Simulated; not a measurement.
# Ba2H2Cl2, PBE: a self-consistent calculation at fixed positions

Program: an electronic-structure code (development build), plane waves with its own PAW datasets. The cell is a slab in vacuum. It was generated, and needn't be a real material.

## Input

Lengths are in Å, energies in eV and positions fractional. Keys for the starting density, mixing and convergence are left out.

```yaml
crystal:
  lattice:
    - [7.164135, 0.0, 0.0]
    - [0.021743, 4.346765, 0.0]
    - [0.0, 0.0, 16.36239104]
  atoms:
    - { symbol: Ba, position: [0.209995, 0.008007, 0.57056382] }
    - { symbol: Ba, position: [0.780793, 0.544621, 0.4367889] }
    - { symbol: H, position: [0.994973, 0.995482, 0.42943618] }
    - { symbol: H, position: [0.008475, 0.524308, 0.56552832] }
    - { symbol: Cl, position: [0.662834, 0.044412, 0.56339857] }
    - { symbol: Cl, position: [0.327169, 0.503499, 0.43542345] }
kpoints:
  mp_grid: { grid: [3, 4, 1], shift: [0.5, 0.0, 0.0] }
magnetization:
  spin_polarized: false
scf:
  occupations: { method: fermi_dirac }
hamiltonian:
  pseudopotentials: { kind: paw }
  xc: pbe
basis:
  ecutwfc: 420
```

## Result

- Free energy: -14097.4128 eV per cell, -2349.5688 eV per atom (its zero depends on the PAW datasets)
- Energy extrapolated to zero smearing: -14097.4128 eV per cell
- Valence electrons: 36
- k-points at the start of the run: 7
- Spin: not polarised

Electrons near each atom are the smooth valence density's integral over a sphere (radii in Å: Ba 1.40, H 0.66, Cl 1.28). The spheres may overlap, only waves up to 11 Å⁻¹ are summed, and the values aren't ionic charges.

| Atom | Electrons |
|---|---|
| Ba 1 | 7.32 |
| Ba 2 | 7.33 |
| H 3 | 0.62 |
| H 4 | 0.63 |
| Cl 5 | 6.21 |
| Cl 6 | 6.19 |

Long-wave Fourier components of the smooth valence density, as the integral over the cell of the density times exp(-iG·r), in electrons:

| h k l | d, Å | Re | Im |
|---|---|---|---|
| 0 0 1 | 16.362 | -32.0 | 0.28 |
| 0 0 2 | 8.181 | 21.7 | -0.38 |
| 1 0 0 | 7.164 | -0.62 | -0.12 |
| 1 0 1 | 6.563 | 2.07 | 0.05 |
| 1 0 -1 | 6.563 | -0.82 | -0.12 |
| 0 0 3 | 5.454 | -9.04 | 0.22 |
| 1 0 2 | 5.390 | -2.90 | 0.28 |
| 1 0 -2 | 5.390 | 1.66 | 0.54 |
| 0 1 0 | 4.347 | 0.02 | 0.12 |
| 1 0 3 | 4.340 | 2.77 | -0.68 |
| 1 0 -3 | 4.340 | -1.65 | -0.87 |
| 0 1 1 | 4.201 | 1.31 | 7.21 |
| 0 1 -1 | 4.201 | -1.13 | -7.43 |
| 0 0 4 | 4.091 | -1.88 | 0.09 |

This state isn't known to be the ground state.
